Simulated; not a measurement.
# F6RhZn, PBE +U: a self-consistent calculation at fixed positions

Program: an electronic-structure code (development build), plane waves with its own PAW datasets. The cell is a known structure type with other elements put in, at an estimated volume. It was generated, and needn't be a real material.

## Input

Lengths are in Å, energies in eV and positions fractional. Keys for the starting density, mixing and convergence are left out.

```yaml
crystal:
  lattice:
    - [2.45573, 4.253444, 0.0]
    - [-2.45573, 4.253444, 0.0]
    - [0.0, -2.835629, 4.527801]
  atoms:
    - { symbol: F, position: [0.244, 0.624, 0.775] }
    - { symbol: F, position: [0.907, 0.244, 0.775] }
    - { symbol: F, position: [0.624, 0.907, 0.775] }
    - { symbol: F, position: [0.756, 0.376, 0.225] }
    - { symbol: F, position: [0.093, 0.756, 0.225] }
    - { symbol: F, position: [0.376, 0.093, 0.225] }
    - { symbol: Rh, position: [0.0, 0.0, 0.0] }
    - { symbol: Zn, position: [0.5, 0.5, 0.5] }
kpoints:
  mp_grid: { grid: [5, 5, 4], shift: [0.0, 0.0, 0.5] }
magnetization:
  spin_polarized: true
  magnetic_field: -25.58
scf:
  occupations: { method: fermi_dirac }
hamiltonian:
  pseudopotentials: { kind: paw }
  xc: pbe
  hubbard:
    projectors: all-electron-ortho-atomic
    sites: [{ species: Rh, l: d, u: 3.46, j: 0.87 }]
basis:
  ecutwfc: 420
```

## Result

- Free energy: -14567.3285 eV per cell, -1820.9161 eV per atom (its zero depends on the PAW datasets)
- Energy extrapolated to zero smearing: -14567.3254 eV per cell
- Valence electrons: 71
- k-points at the start of the run: 50
- Spin: collinear
- Total spin moment of the cell: about -1.0 μB

Electrons near each atom are the smooth valence density's integral over a sphere (radii in Å: F 0.96, Rh 1.40, Zn 1.40). The spheres may overlap, only waves up to 11 Å⁻¹ are summed, and the values aren't ionic charges. The spin moments are the program's own, from other spheres that don't overlap.

| Atom | Electrons | Spin moment, μB |
|---|---|---|
| F 1 | 6.77 | -0.04 |
| F 2 | 6.77 | -0.04 |
| F 3 | 6.77 | -0.04 |
| F 4 | 6.77 | -0.04 |
| F 5 | 6.77 | -0.04 |
| F 6 | 6.77 | -0.04 |
| Rh 7 | 17.93 | -0.53 |
| Zn 8 | 11.39 | 0.00 |

Eigenvalues of the Hubbard occupation matrices (spin up; spin down):

- Rh 7 4d: 0.33 0.40 0.40 0.99 0.99; 0.41 0.41 0.99 0.99 0.99

Long-wave Fourier components of the smooth valence density, as its integral over the cell times exp(-iG·r), in electrons:

| h k l | d, Å | Re | Im |
|---|---|---|---|
| 0 0 1 | 4.528 | 9.39 | 0.00 |
| 0 1 0 | 4.059 | 5.07 | 0.00 |
| 1 1 -1 | 4.059 | 5.07 | 0.00 |
| 1 0 0 | 4.059 | 5.07 | 0.00 |
| 0 1 -1 | 3.605 | 24.0 | 0.00 |
| 1 1 0 | 3.605 | 24.0 | 0.00 |
| 1 0 -1 | 3.605 | 24.0 | 0.00 |
| 1 1 -2 | 2.654 | 14.9 | 0.00 |
| 0 1 1 | 2.654 | 14.9 | 0.00 |
| 1 0 1 | 2.654 | 14.9 | 0.00 |
| 1 2 -1 | 2.456 | 2.20 | 0.00 |
| 1 -1 0 | 2.456 | 2.20 | 0.00 |
| 2 1 -1 | 2.456 | 2.20 | 0.00 |
| 0 1 -2 | 2.289 | 0.20 | 0.00 |

This state isn't known to be the ground state.
